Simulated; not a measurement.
# Tl4Se8Al4, r2SCAN: a self-consistent calculation at fixed positions

Program: an electronic-structure code (development build), plane waves with its own PAW datasets. The cell is a slab in vacuum. It was generated, and needn't be a real material.

## Input

Lengths are in Å, energies in eV and positions fractional. Keys for the starting density, mixing and convergence are left out.

```yaml
crystal:
  lattice:
    - [6.425536, 0.0, 0.0]
    - [-3.019074, 5.423243, 0.0]
    - [0.0, 0.0, 27.36814475]
  atoms:
    - { symbol: Tl, position: [0.980801, 0.744528, 0.4812473] }
    - { symbol: Tl, position: [0.971877, 0.189895, 0.68941994] }
    - { symbol: Tl, position: [0.967914, 0.187659, 0.46574589] }
    - { symbol: Tl, position: [0.995885, 0.725434, 0.680781] }
    - { symbol: Se, position: [0.886969, 0.889476, 0.37523807] }
    - { symbol: Se, position: [0.797433, 0.362006, 0.5858364] }
    - { symbol: Se, position: [0.490878, 0.191228, 0.31058006] }
    - { symbol: Se, position: [0.484628, 0.69524, 0.51564872] }
    - { symbol: Se, position: [0.216748, 0.588727, 0.36948436] }
    - { symbol: Se, position: [0.137982, 0.046266, 0.58765963] }
    - { symbol: Se, position: [0.484693, 0.196385, 0.44385744] }
    - { symbol: Se, position: [0.408064, 0.688561, 0.65240232] }
    - { symbol: Al, position: [0.507465, 0.010681, 0.37069191] }
    - { symbol: Al, position: [0.48358, 0.495627, 0.58204352] }
    - { symbol: Al, position: [0.50947, 0.478428, 0.37800335] }
    - { symbol: Al, position: [0.520546, 0.019163, 0.5863577] }
kpoints:
  mp_grid: { grid: [3, 4, 1], shift: [0.0, 0.5, 0.0] }
magnetization:
  spin_polarized: false
scf:
  occupations: { method: gaussian, width: 0.232 }
  lower_state_search: "off"
hamiltonian:
  pseudopotentials: { kind: paw }
  xc: r2scan
efield:
  axis: 3
  dipole_correction: true
basis:
  ecutwfc: 500
```

## Result

- Free energy: -91829.2093 eV per cell, -5739.3256 eV per atom (its zero depends on the PAW datasets)
- Energy extrapolated to zero smearing: -91829.1497 eV per cell
- Valence electrons: 192
- k-points at the start of the run: 6
- Spin: not polarised

Electrons near each atom are the smooth valence density's integral over a sphere (radii in Å: Tl 1.40, Se 1.40, Al 1.40). The spheres may overlap, only waves up to 11 Å⁻¹ are summed, and the values aren't ionic charges.

| Atom | Electrons |
|---|---|
| Tl 1 | 11.22 |
| Tl 2 | 11.20 |
| Tl 3 | 11.23 |
| Tl 4 | 11.24 |
| Se 5 | 14.96 |
| Se 6 | 15.32 |
| Se 7 | 15.22 |
| Se 8 | 15.14 |
| Se 9 | 15.15 |
| Se 10 | 15.05 |
| Se 11 | 15.17 |
| Se 12 | 15.12 |
| Al 13 | 2.68 |
| Al 14 | 2.27 |
| Al 15 | 2.17 |
| Al 16 | 2.50 |

Long-wave Fourier components of the smooth valence density, as its integral over the cell times exp(-iG·r), in electrons:

| h k l | d, Å | Re | Im |
|---|---|---|---|
| 0 0 1 | 27.368 | -140 | 5.99 |
| 0 0 2 | 13.684 | 33.2 | -2.68 |
| 0 0 3 | 9.123 | 36.4 | -6.35 |
| 0 0 4 | 6.842 | -31.2 | 9.75 |
| 1 0 0 | 5.614 | 7.46 | -7.47 |
| 1 0 1 | 5.500 | -5.83 | 24.1 |
| 1 0 -1 | 5.500 | -3.88 | -16.7 |
| 0 0 5 | 5.474 | -7.03 | -4.01 |
| 1 -1 0 | 5.441 | -0.20 | -2.96 |
| 0 1 0 | 5.423 | 8.72 | 2.39 |
| 1 -1 1 | 5.337 | -17.2 | 1.81 |
| 1 -1 -1 | 5.337 | 12.3 | 1.17 |
| 0 1 1 | 5.320 | -16.4 | -9.71 |
| 0 1 -1 | 5.320 | 4.79 | 3.01 |

This state isn't known to be the ground state.
